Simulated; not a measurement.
# NbH2, r2SCAN: a self-consistent calculation at fixed positions

Program: an electronic-structure code (development build), plane waves with its own PAW datasets. The cell is strained, with displaced atoms. It was generated, and needn't be a real material.

## Input

Lengths are in Å, energies in eV and positions fractional. Keys for the starting density, mixing and convergence are left out.

```yaml
crystal:
  lattice:
    - [-0.000664, 2.329496, 2.321682]
    - [2.323228, 0.005311, 2.315706]
    - [2.331619, 2.331912, -0.00308]
  atoms:
    - { symbol: Nb, position: [0.907743, 0.04484, 0.025916] }
    - { symbol: H, position: [0.200959, 0.207757, 0.253567] }
    - { symbol: H, position: [0.7792, 0.7501, 0.733198] }
kpoints:
  mp_grid: { grid: [7, 7, 7], shift: [0.0, 0.0, 0.5] }
magnetization:
  spin_polarized: false
scf:
  occupations: { method: fermi_dirac }
  lower_state_search: "off"
hamiltonian:
  pseudopotentials: { kind: paw }
  xc: r2scan
basis:
  ecutwfc: 500
```

## Result

- Free energy: -4596.0187 eV per cell, -1532.0062 eV per atom (its zero depends on the PAW datasets)
- Energy extrapolated to zero smearing: -4596.0010 eV per cell
- Valence electrons: 15
- k-points at the start of the run: 172
- Spin: not polarised

Electrons near each atom are the smooth valence density's integral over a sphere (radii in Å: Nb 1.40, H 0.66). The spheres may overlap, only waves up to 11 Å⁻¹ are summed, and the values aren't ionic charges.

| Atom | Electrons |
|---|---|
| Nb 1 | 11.41 |
| H 2 | 0.75 |
| H 3 | 0.75 |

Long-wave Fourier components of the smooth valence density, as its integral over the cell times exp(-iG·r), in electrons:

| h k l | d, Å | Re | Im |
|---|---|---|---|
| 0 0 1 | 2.690 | 5.73 | -0.97 |
| 1 0 0 | 2.687 | 5.22 | 3.27 |
| 1 1 1 | 2.686 | 5.43 | 0.68 |
| 0 1 0 | 2.678 | 5.79 | -1.63 |
| 1 0 1 | 2.328 | 3.34 | 1.85 |
| 0 1 1 | 2.328 | 3.28 | -2.29 |
| 1 1 0 | 2.320 | 3.60 | 1.22 |
| 1 1 2 | 1.649 | 3.02 | 0.13 |
| 1 0 -1 | 1.647 | 2.43 | 1.62 |
| 2 1 1 | 1.644 | 2.35 | 1.72 |
| 1 -1 0 | 1.643 | 2.24 | 1.75 |
| 0 1 -1 | 1.642 | 3.02 | -0.22 |
| 1 2 1 | 1.640 | 2.90 | -0.10 |
| 0 1 2 | 1.406 | 1.15 | -0.80 |

This state isn't known to be the ground state.
